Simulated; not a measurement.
# CrO2H, ωPBEh: a self-consistent calculation at fixed positions

Program: an electronic-structure code (development build), plane waves with its own PAW datasets. The cell matches entry 9012133 of the Crystallography Open Database, at 1.018 times its volume per atom.

## Input

Lengths are in Å, energies in eV and positions fractional. Keys for the starting density, mixing and convergence are left out.

```yaml
crystal:
  lattice:
    - [1.50165701, 0.86698683, 4.52089815]
    - [-1.50165701, 0.86698683, 4.52089815]
    - [0.0, -1.7339636, 4.52089815]
  atoms:
    - { symbol: Cr, position: [0.0, 0.0, 0.0], spin: 3.0 }
    - { symbol: O, position: [0.6, 0.6, 0.6], spin: 0.0 }
    - { symbol: O, position: [0.4091, 0.4091, 0.4091], spin: 0.0 }
    - { symbol: H, position: [0.4868, 0.4868, 0.4868], spin: 0.0 }
kpoints:
  mp_grid: { grid: [4, 4, 4], shift: [0, 0, 0] }
magnetization:
  spin_polarized: true
scf:
  occupations: { method: fermi_dirac }
hamiltonian:
  pseudopotentials: { kind: paw }
  xc: wpbeh
basis:
  ecutwfc: 420
```

## Result

The hybrid ran on the mesh above. Its free energy and density were then corrected to a 7×7×7 mesh, by adding the change that a PBE run showed between the two meshes.

- Free energy: -4530.8700 eV per cell, -1132.7175 eV per atom (its zero depends on the PAW datasets)
- Valence electrons: 27
- k-points at the start of the run: 13
- Spin: collinear
- Total spin moment of the cell: about 3.0 μB

Electrons near each atom are the smooth valence density's integral over a sphere (radii in Å: Cr 1.40, O 0.95, H 0.66). The spheres may overlap, only waves up to 11 Å⁻¹ are summed, and the values aren't ionic charges. The spin moments are the program's own, from other spheres that don't overlap.

| Atom | Electrons | Spin moment, μB |
|---|---|---|
| Cr 1 | 14.09 | 2.45 |
| O 2 | 5.82 | 0.01 |
| O 3 | 5.92 | 0.00 |
| H 4 | 0.87 | 0.01 |

Long-wave Fourier components of the smooth valence density, as the integral over the cell of the density times exp(-iG·r), in electrons:

| h k l | d, Å | Re | Im |
|---|---|---|---|
| 1 1 1 | 4.521 | 13.0 | -0.35 |
| 0 1 0 | 2.554 | 1.23 | 0.17 |
| 1 0 0 | 2.554 | 1.23 | 0.17 |
| 0 0 1 | 2.554 | 1.23 | 0.17 |
| 1 1 0 | 2.429 | 11.1 | -0.11 |
| 0 1 1 | 2.429 | 11.1 | -0.11 |
| 1 0 1 | 2.429 | 11.1 | -0.11 |
| 2 2 2 | 2.260 | 1.48 | 1.25 |
| 1 2 1 | 2.064 | 2.50 | 0.68 |
| 2 1 1 | 2.064 | 2.50 | 0.68 |
| 1 1 2 | 2.064 | 2.50 | 0.68 |
| 2 2 1 | 1.877 | 11.4 | -0.94 |
| 1 2 2 | 1.877 | 11.4 | -0.94 |
| 2 1 2 | 1.877 | 11.4 | -0.94 |

This state isn't known to be the ground state. The atoms' spin moments are those before the correction to the finer mesh. A hybrid can settle in a wrong state on a partly filled d or f shell, so these values are doubtful.
